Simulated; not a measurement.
# Tl4S4, PBE: a self-consistent calculation at fixed positions

Program: an electronic-structure code (development build), plane waves with its own PAW datasets. The cell is a known structure type with other elements put in, then strained and with its atoms displaced. It was generated, and needn't be a real material.

## Input

Lengths are in Å, energies in eV and positions fractional. Keys for the starting density, mixing and convergence are left out.

```yaml
crystal:
  lattice:
    - [2.088767, 3.719005, 0.060341]
    - [-1.90094, 3.610563, 0.0539]
    - [0.022967, 0.235201, 14.558697]
  atoms:
    - { symbol: Tl, position: [0.339622, 0.335609, 0.10222] }
    - { symbol: Tl, position: [0.680803, 0.66171, 0.594186] }
    - { symbol: Tl, position: [0.313077, 0.375023, 0.399395] }
    - { symbol: Tl, position: [0.661187, 0.669724, 0.892202] }
    - { symbol: S, position: [0.96171, 0.056646, 0.996701] }
    - { symbol: S, position: [0.00629, 0.006717, 0.507391] }
    - { symbol: S, position: [0.654004, 0.681339, 0.25472] }
    - { symbol: S, position: [0.314011, 0.333968, 0.751144] }
kpoints:
  mp_grid: { grid: [5, 5, 2], shift: [0.5, 0.0, 0.0] }
magnetization:
  spin_polarized: false
scf:
  occupations: { method: gaussian, width: 0.0461 }
  lower_state_search: "off"
hamiltonian:
  pseudopotentials: { kind: paw }
  xc: pbe
basis:
  ecutwfc: 420
```

## Result

- Free energy: -49384.6799 eV per cell, -6173.0850 eV per atom (its zero depends on the PAW datasets)
- Energy extrapolated to zero smearing: -49384.6771 eV per cell
- Valence electrons: 76
- k-points at the start of the run: 26
- Spin: not polarised

Electrons near each atom are the smooth valence density's integral over a sphere (radii in Å: Tl 1.40, S 1.32). The spheres may overlap, only waves up to 11 Å⁻¹ are summed, and the values aren't ionic charges.

| Atom | Electrons |
|---|---|
| Tl 1 | 11.17 |
| Tl 2 | 11.22 |
| Tl 3 | 11.17 |
| Tl 4 | 11.17 |
| S 5 | 5.26 |
| S 6 | 5.31 |
| S 7 | 5.00 |
| S 8 | 5.00 |

Long-wave Fourier components of the smooth valence density, as its integral over the cell times exp(-iG·r), in electrons:

| h k l | d, Å | Re | Im |
|---|---|---|---|
| 0 0 1 | 14.553 | -0.83 | 0.32 |
| 0 0 2 | 7.277 | 13.1 | 0.63 |
| 0 0 3 | 4.851 | -2.31 | 0.76 |
| 1 1 0 | 3.659 | -12.3 | 0.00 |
| 0 0 4 | 3.638 | -13.2 | -2.89 |
| 1 0 0 | 3.580 | -11.7 | 0.21 |
| 1 1 1 | 3.576 | 11.6 | -1.16 |
| 1 1 -1 | 3.523 | -11.1 | 0.83 |
| 1 0 1 | 3.491 | -12.4 | 1.24 |
| 1 0 -1 | 3.463 | 9.45 | -0.02 |
| 0 1 0 | 3.425 | -14.1 | 0.11 |
| 0 1 1 | 3.344 | -8.00 | -1.18 |
| 0 1 -1 | 3.325 | 11.0 | -3.06 |
| 1 1 2 | 3.312 | 5.72 | 0.34 |

This state isn't known to be the ground state.
